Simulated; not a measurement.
# U2O4, PBE +U: a self-consistent calculation at fixed positions

Program: an electronic-structure code (development build), plane waves with its own PAW datasets. The cell is a known structure type with other elements put in, at an estimated volume. It was generated, and needn't be a real material.

## Input

Lengths are in Å, energies in eV and positions fractional. Keys for the starting density, mixing and convergence are left out.

```yaml
crystal:
  lattice:
    - [2.75589059, 2.75589059, 0.0]
    - [-2.75589059, 2.75589059, 0.0]
    - [0.0, 0.0, 5.51178118]
  symmetry: { detect: false, time_reversal: true }
  atoms:
    - { symbol: U, position: [0.0, 0.0, 0.0], spin: 2.0 }
    - { symbol: U, position: [0.5, 0.5, 0.5], spin: 2.0 }
    - { symbol: O, position: [0.5, 0.0, 0.25] }
    - { symbol: O, position: [0.0, 0.5, 0.75] }
    - { symbol: O, position: [0.5, 0.0, 0.75] }
    - { symbol: O, position: [0.0, 0.5, 0.25] }
kpoints:
  mp_grid: { grid: [5, 5, 3], shift: [0.0, 0.0, 0.5] }
magnetization:
  spin_polarized: true
scf:
  occupations: { method: fermi_dirac, width: 0.0135 }
hamiltonian:
  pseudopotentials: { kind: paw }
  xc: pbe
  hubbard:
    projectors: all-electron-ortho-atomic
    sites: [{ species: U, l: f, u_eff: 3.53 }]
basis:
  ecutwfc: 420
```

## Result

- Free energy: -30457.2758 eV per cell, -5076.2126 eV per atom (its zero depends on the PAW datasets)
- Energy extrapolated to zero smearing: -30457.2758 eV per cell
- Valence electrons: 52
- k-points at the start of the run: 38
- Spin: collinear
- Total spin moment of the cell: about 4.0 μB

Electrons near each atom are the smooth valence density's integral over a sphere (radii in Å: U 1.40, O 0.95). The spheres may overlap, only waves up to 11 Å⁻¹ are summed, and the values aren't ionic charges. The spin moments are the program's own, from other spheres that don't overlap.

| Atom | Electrons | Spin moment, μB |
|---|---|---|
| U 1 | 10.85 | 1.75 |
| U 2 | 10.85 | 1.75 |
| O 3 | 5.74 | -0.01 |
| O 4 | 5.74 | -0.01 |
| O 5 | 5.74 | -0.01 |
| O 6 | 5.74 | -0.01 |

Long-wave Fourier components of the smooth valence density, as the integral over the cell of the density times exp(-iG·r), in electrons:

| h k l | d, Å | Re | Im |
|---|---|---|---|
| 0 1 1 | 3.182 | 12.1 | 0.00 |
| 0 1 -1 | 3.182 | 12.1 | 0.00 |
| 1 0 1 | 3.182 | 12.1 | 0.00 |
| 1 0 -1 | 3.182 | 12.1 | 0.00 |
| 1 1 0 | 2.756 | -7.77 | 0.00 |
| 0 0 2 | 2.756 | -7.75 | 0.00 |
| 1 -1 0 | 2.756 | -7.77 | 0.00 |
| 1 1 1 | 2.465 | -0.03 | 0.00 |
| 1 -1 1 | 2.465 | 0.03 | 0.00 |
| 0 1 2 | 2.250 | -0.05 | 0.00 |
| 0 1 -2 | 2.250 | 0.05 | 0.00 |
| 0 2 0 | 1.949 | 15.4 | 0.00 |
| 1 1 2 | 1.949 | 15.5 | 0.00 |
| 1 1 -2 | 1.949 | 15.5 | 0.00 |

This state isn't known to be the ground state. An open f shell has many self-consistent states, and a run often ends in a higher one.
